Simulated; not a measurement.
# O8Mo2Pd2, a composed functional: a self-consistent calculation at fixed positions

Program: an electronic-structure code (development build), plane waves with its own PAW datasets. The cell is a known structure type with other elements put in, at an estimated volume. It was generated, and needn't be a real material.

## Input

Lengths are in Å, energies in eV and positions fractional. Keys for the starting density, mixing and convergence are left out.

```yaml
crystal:
  lattice:
    - [4.740884, 0.0, 0.0]
    - [-0.217216, 4.871562, 0.0]
    - [-0.919731, 0.064909, 5.796127]
  atoms:
    - { symbol: O, position: [0.7872, 0.5738, 0.3783] }
    - { symbol: O, position: [0.2128, 0.4262, 0.6217] }
    - { symbol: Mo, position: [0.03598, 0.25649, 0.32487] }
    - { symbol: Mo, position: [0.96402, 0.74351, 0.67513] }
    - { symbol: O, position: [0.2202, 0.953, 0.4055] }
    - { symbol: O, position: [0.7798, 0.047, 0.5945] }
    - { symbol: Pd, position: [0.48962, 0.24404, 0.84441] }
    - { symbol: Pd, position: [0.51038, 0.75596, 0.15559] }
    - { symbol: O, position: [0.2496, 0.4282, 0.1465] }
    - { symbol: O, position: [0.7504, 0.5718, 0.8535] }
    - { symbol: O, position: [0.7348, 0.1009, 0.1212] }
    - { symbol: O, position: [0.2652, 0.8991, 0.8788] }
kpoints:
  mp_grid: { grid: [4, 4, 3], shift: [0.0, 0.5, 0.5] }
magnetization:
  spin_polarized: false
scf:
  occupations: { method: fermi_dirac }
  lower_state_search: "off"
hamiltonian:
  pseudopotentials: { kind: paw }
  xc:
    exchange: { pbe: { weight: 1.0, kappa: 1.092, mu: 0.182 } }
    correlation: lyp
basis:
  ecutwfc: 420
```

## Result

- Free energy: -28273.6082 eV per cell, -2356.1340 eV per atom (its zero depends on the PAW datasets)
- Energy extrapolated to zero smearing: -28273.5610 eV per cell
- Valence electrons: 112
- k-points at the start of the run: 24
- Spin: not polarised

Electrons near each atom are the smooth valence density's integral over a sphere (radii in Å: O 0.95, Mo 1.40, Pd 1.40). The spheres may overlap, only waves up to 11 Å⁻¹ are summed, and the values aren't ionic charges.

| Atom | Electrons |
|---|---|
| O 1 | 5.80 |
| O 2 | 5.80 |
| Mo 3 | 14.06 |
| Mo 4 | 14.06 |
| O 5 | 5.75 |
| O 6 | 5.75 |
| Pd 7 | 17.77 |
| Pd 8 | 17.77 |
| O 9 | 5.81 |
| O 10 | 5.81 |
| O 11 | 5.82 |
| O 12 | 5.82 |

Long-wave Fourier components of the smooth valence density, as its integral over the cell times exp(-iG·r), in electrons:

| h k l | d, Å | Re | Im |
|---|---|---|---|
| 0 0 1 | 5.796 | 4.64 | 0.00 |
| 0 1 0 | 4.871 | -0.08 | 0.00 |
| 1 0 0 | 4.678 | -5.61 | 0.00 |
| 1 0 -1 | 3.954 | -25.2 | 0.00 |
| 0 1 1 | 3.750 | 2.87 | 0.00 |
| 0 1 -1 | 3.709 | -3.33 | 0.00 |
| 1 -1 0 | 3.448 | 2.82 | 0.00 |
| 1 0 1 | 3.391 | -26.9 | 0.00 |
| 1 1 0 | 3.305 | -7.88 | 0.00 |
| 1 -1 -1 | 3.138 | -36.9 | 0.00 |
| 1 1 -1 | 3.007 | 31.7 | 0.00 |
| 0 0 2 | 2.898 | -15.3 | 0.00 |
| 1 -1 1 | 2.815 | 27.1 | 0.00 |
| 1 1 1 | 2.752 | -25.3 | 0.00 |

This state isn't known to be the ground state.
